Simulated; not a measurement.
# C8Cd2Mo2, r2SCAN: a self-consistent calculation at fixed positions

Program: an electronic-structure code (development build), plane waves with its own PAW datasets. The cell is a known structure type with other elements put in, at an estimated volume. It was generated, and needn't be a real material.

## Input

Lengths are in Å, energies in eV and positions fractional. Keys for the starting density, mixing and convergence are left out.

```yaml
crystal:
  lattice:
    - [0.0, 5.062331, 0.0]
    - [5.062331, 0.0, 0.0]
    - [2.531165, 2.531165, -5.47848]
  atoms:
    - { symbol: C, position: [0.235, 0.345, 0.81] }
    - { symbol: C, position: [0.095, 0.205, 0.31] }
    - { symbol: C, position: [0.955, 0.845, 0.81] }
    - { symbol: C, position: [0.595, 0.485, 0.31] }
    - { symbol: C, position: [0.515, 0.905, 0.69] }
    - { symbol: C, position: [0.655, 0.045, 0.19] }
    - { symbol: C, position: [0.795, 0.405, 0.69] }
    - { symbol: C, position: [0.155, 0.765, 0.19] }
    - { symbol: Cd, position: [0.5, 0.5, 0.0] }
    - { symbol: Cd, position: [0.25, 0.75, 0.5] }
    - { symbol: Mo, position: [0.0, 0.0, 0.0] }
    - { symbol: Mo, position: [0.75, 0.25, 0.5] }
kpoints:
  mp_grid: { grid: [4, 4, 4], shift: [0.0, 0.0, 0.5] }
magnetization:
  spin_polarized: false
scf:
  occupations: { method: fermi_dirac }
  lower_state_search: "off"
hamiltonian:
  pseudopotentials: { kind: paw }
  xc: r2scan
basis:
  ecutwfc: 500
```

## Result

- Free energy: -28451.6566 eV per cell, -2370.9714 eV per atom (its zero depends on the PAW datasets)
- Energy extrapolated to zero smearing: -28451.5349 eV per cell
- Valence electrons: 100
- k-points at the start of the run: 12
- Spin: not polarised

Electrons near each atom are the smooth valence density's integral over a sphere (radii in Å: C 1.06, Cd 1.40, Mo 1.40). The spheres may overlap, only waves up to 11 Å⁻¹ are summed, and the values aren't ionic charges.

| Atom | Electrons |
|---|---|
| C 1 | 3.76 |
| C 2 | 3.76 |
| C 3 | 3.76 |
| C 4 | 3.76 |
| C 5 | 3.76 |
| C 6 | 3.76 |
| C 7 | 3.76 |
| C 8 | 3.76 |
| Cd 9 | 19.09 |
| Cd 10 | 19.09 |
| Mo 11 | 14.57 |
| Mo 12 | 14.57 |

Long-wave Fourier components of the smooth valence density, as its integral over the cell times exp(-iG·r), in electrons:

| h k l | d, Å | Re | Im |
|---|---|---|---|
| 0 1 0 | 4.596 | -4.87 | 4.87 |
| 0 1 1 | 4.596 | -4.87 | -4.87 |
| 1 0 0 | 4.596 | -4.87 | -4.87 |
| 1 0 1 | 4.596 | -4.87 | 4.87 |
| 1 1 0 | 2.997 | 42.4 | 0.00 |
| 1 1 2 | 2.997 | 42.4 | 0.00 |
| 1 -1 1 | 2.997 | 42.4 | 0.00 |
| 1 -1 -1 | 2.997 | 42.4 | 0.00 |
| 0 1 -1 | 2.962 | -3.39 | -3.39 |
| 1 0 2 | 2.962 | -3.39 | -3.39 |
| 1 0 -1 | 2.962 | -3.39 | 3.39 |
| 0 1 2 | 2.962 | -3.39 | 3.39 |
| 0 0 2 | 2.739 | 27.4 | 0.00 |
| 0 2 1 | 2.531 | 27.8 | 0.00 |

This state isn't known to be the ground state.
